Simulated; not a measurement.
# PrO3Ba, LDA +U with spin-orbit coupling: a self-consistent calculation at fixed positions

Program: an electronic-structure code (development build), plane waves with its own PAW datasets. The cell is a known structure type with other elements put in, at an estimated volume, with no exact symmetry. It was generated, and needn't be a real material.

## Input

Lengths are in Å, energies in eV and positions fractional. Keys for the starting density, mixing and convergence are left out.

```yaml
crystal:
  lattice:
    - [4.52134555, 0.0, 0.0]
    - [0.0, 4.52134555, 0.0]
    - [0.0, 0.0, 4.52134555]
  atoms:
    - { symbol: Pr, position: [0.983948799, 0.996292701, 0.994476178] }
    - { symbol: O, position: [0.51250679, 0.010975222, 0.989745649] }
    - { symbol: O, position: [0.003318086, 0.505713465, 0.026925821] }
    - { symbol: O, position: [0.0233686, 0.001774349, 0.483639563] }
    - { symbol: Ba, position: [0.505528984, 0.489087597, 0.504555474] }
kpoints:
  mp_grid: { grid: [4, 4, 4], shift: [0.5, 0.5, 0.5] }
magnetization:
  noncollinear: true
  spin_orbit: true
scf:
  occupations: { method: fermi_dirac }
hamiltonian:
  pseudopotentials: { kind: paw_fr }
  xc: lda
  hubbard:
    projectors: all-electron-ortho-atomic
    sites: [{ species: Pr, l: f, u_eff: 2.31 }]
basis:
  ecutwfc: 420
```

## Result

- Free energy: -14214.1208 eV per cell, -2842.8242 eV per atom (its zero depends on the PAW datasets)
- Energy extrapolated to zero smearing: -14214.0536 eV per cell
- Valence electrons: 41
- k-points at the start of the run: 32
- Spin: spinor wavefunctions, with every site's spin moment under 0.01 μB

Electrons near each atom are the smooth valence density's integral over a sphere (radii in Å: Pr 1.40, O 0.95, Ba 1.40). The spheres may overlap, only waves up to 11 Å⁻¹ are summed, and the values aren't ionic charges.

| Atom | Electrons |
|---|---|
| Pr 1 | 10.64 |
| O 2 | 5.60 |
| O 3 | 5.58 |
| O 4 | 5.58 |
| Ba 5 | 7.27 |

Eigenvalues of the Hubbard occupation matrices (spin and orbital together):

- Pr 1 4f: 0.01 0.01 0.04 0.04 0.04 0.04 0.10 0.10 0.13 0.13 0.13 0.13 0.53 0.53

Long-wave Fourier components of the smooth valence density, as its integral over the cell times exp(-iG·r), in electrons:

| h k l | d, Å | Re | Im |
|---|---|---|---|
| 0 0 1 | 4.521 | 8.04 | -0.67 |
| 0 1 0 | 4.521 | 8.11 | -0.45 |
| 1 0 0 | 4.521 | 8.04 | 0.58 |
| 0 1 1 | 3.197 | 5.22 | 1.02 |
| 0 1 -1 | 3.197 | 5.12 | -0.42 |
| 1 0 1 | 3.197 | 4.97 | -0.03 |
| 1 0 -1 | 3.197 | 5.25 | 2.94 |
| 1 1 0 | 3.197 | 5.07 | 1.11 |
| 1 -1 0 | 3.197 | 5.04 | -0.59 |
| 1 1 1 | 2.610 | -10.2 | 2.18 |
| 1 1 -1 | 2.610 | -10.1 | 1.70 |
| 1 -1 1 | 2.610 | -10.3 | 1.38 |
| 1 -1 -1 | 2.610 | -10.1 | 0.90 |
| 0 0 2 | 2.261 | 15.1 | 0.16 |

A later search on this cell and these settings reached a lower state, so the state above isn't the ground state. An open f shell has many self-consistent states, and a run often ends in a higher one.
